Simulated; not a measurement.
# S8Sm4Cu2Cs2, r2SCAN: a self-consistent calculation at fixed positions

Program: an electronic-structure code (development build), plane waves with its own PAW datasets. The cell is a known structure type with other elements put in, at an estimated volume. It was generated, and needn't be a real material.

## Input

Lengths are in Å, energies in eV and positions fractional. Keys for the starting density, mixing and convergence are left out.

```yaml
crystal:
  lattice:
    - [4.049753, 0.0, 0.0]
    - [2.024877, -7.032675, 0.0]
    - [0.0, 0.0, -13.975143]
  atoms:
    - { symbol: S, position: [0.25978, 0.48044, 0.39159] }
    - { symbol: S, position: [0.74022, 0.51956, 0.89159] }
    - { symbol: S, position: [0.74022, 0.51956, 0.60841] }
    - { symbol: S, position: [0.25978, 0.48044, 0.10841] }
    - { symbol: Sm, position: [0.36592, 0.26816, 0.93875] }
    - { symbol: Sm, position: [0.63408, 0.73184, 0.43875] }
    - { symbol: Sm, position: [0.63408, 0.73184, 0.06125] }
    - { symbol: Sm, position: [0.36592, 0.26816, 0.56125] }
    - { symbol: Cu, position: [0.83369, 0.33262, 0.75] }
    - { symbol: Cu, position: [0.16631, 0.66738, 0.25] }
    - { symbol: S, position: [0.42192, 0.15616, 0.75] }
    - { symbol: S, position: [0.57808, 0.84384, 0.25] }
    - { symbol: Cs, position: [0.1072, 0.7856, 0.75] }
    - { symbol: Cs, position: [0.8928, 0.2144, 0.25] }
    - { symbol: S, position: [0.0, 0.0, 0.0] }
    - { symbol: S, position: [0.0, 0.0, 0.5] }
kpoints:
  mp_grid: { grid: [5, 3, 2], shift: [0.0, 0.5, 0.0] }
magnetization:
  spin_polarized: false
scf:
  occupations: { method: fermi_dirac }
hamiltonian:
  pseudopotentials: { kind: paw }
  xc: r2scan
basis:
  ecutwfc: 500
```

## Result

- Free energy: -64922.3592 eV per cell, -4057.6475 eV per atom (its zero depends on the PAW datasets)
- Energy extrapolated to zero smearing: -64921.9597 eV per cell
- Valence electrons: 168
- k-points at the start of the run: 16 (the crystal's symmetry wasn't imposed)
- Spin: not polarised

Electrons near each atom are the smooth valence density's integral over a sphere (radii in Å: S 1.32, Sm 1.40, Cu 1.40, Cs 1.40). The spheres may overlap, only waves up to 11 Å⁻¹ are summed, and the values aren't ionic charges.

| Atom | Electrons |
|---|---|
| S 1 | 5.45 |
| S 2 | 5.45 |
| S 3 | 5.45 |
| S 4 | 5.45 |
| Sm 5 | 13.64 |
| Sm 6 | 13.64 |
| Sm 7 | 13.64 |
| Sm 8 | 13.64 |
| Cu 9 | 18.62 |
| Cu 10 | 18.62 |
| S 11 | 5.45 |
| S 12 | 5.45 |
| Cs 13 | 6.73 |
| Cs 14 | 6.73 |
| S 15 | 5.35 |
| S 16 | 5.35 |

Long-wave Fourier components of the smooth valence density, as its integral over the cell times exp(-iG·r), in electrons:

| h k l | d, Å | Re | Im |
|---|---|---|---|
| 0 1 0 | 7.033 | -25.5 | 0.00 |
| 0 0 2 | 6.988 | -6.04 | 0.00 |
| 0 1 1 | 6.282 | 44.3 | 0.00 |
| 0 1 -1 | 6.282 | -44.3 | 0.00 |
| 0 1 2 | 4.957 | 10.6 | 0.00 |
| 0 1 -2 | 4.957 | 10.6 | 0.00 |
| 1 1 0 | 3.892 | -4.95 | 0.00 |
| 1 0 0 | 3.892 | -4.95 | 0.00 |
| 0 1 3 | 3.884 | 11.7 | 0.00 |
| 0 1 -3 | 3.884 | -11.7 | 0.00 |
| 1 1 1 | 3.749 | 16.0 | 0.00 |
| 1 1 -1 | 3.749 | -16.0 | 0.00 |
| 1 0 1 | 3.749 | -16.0 | 0.00 |
| 1 0 -1 | 3.749 | 16.0 | 0.00 |

This state isn't known to be the ground state.
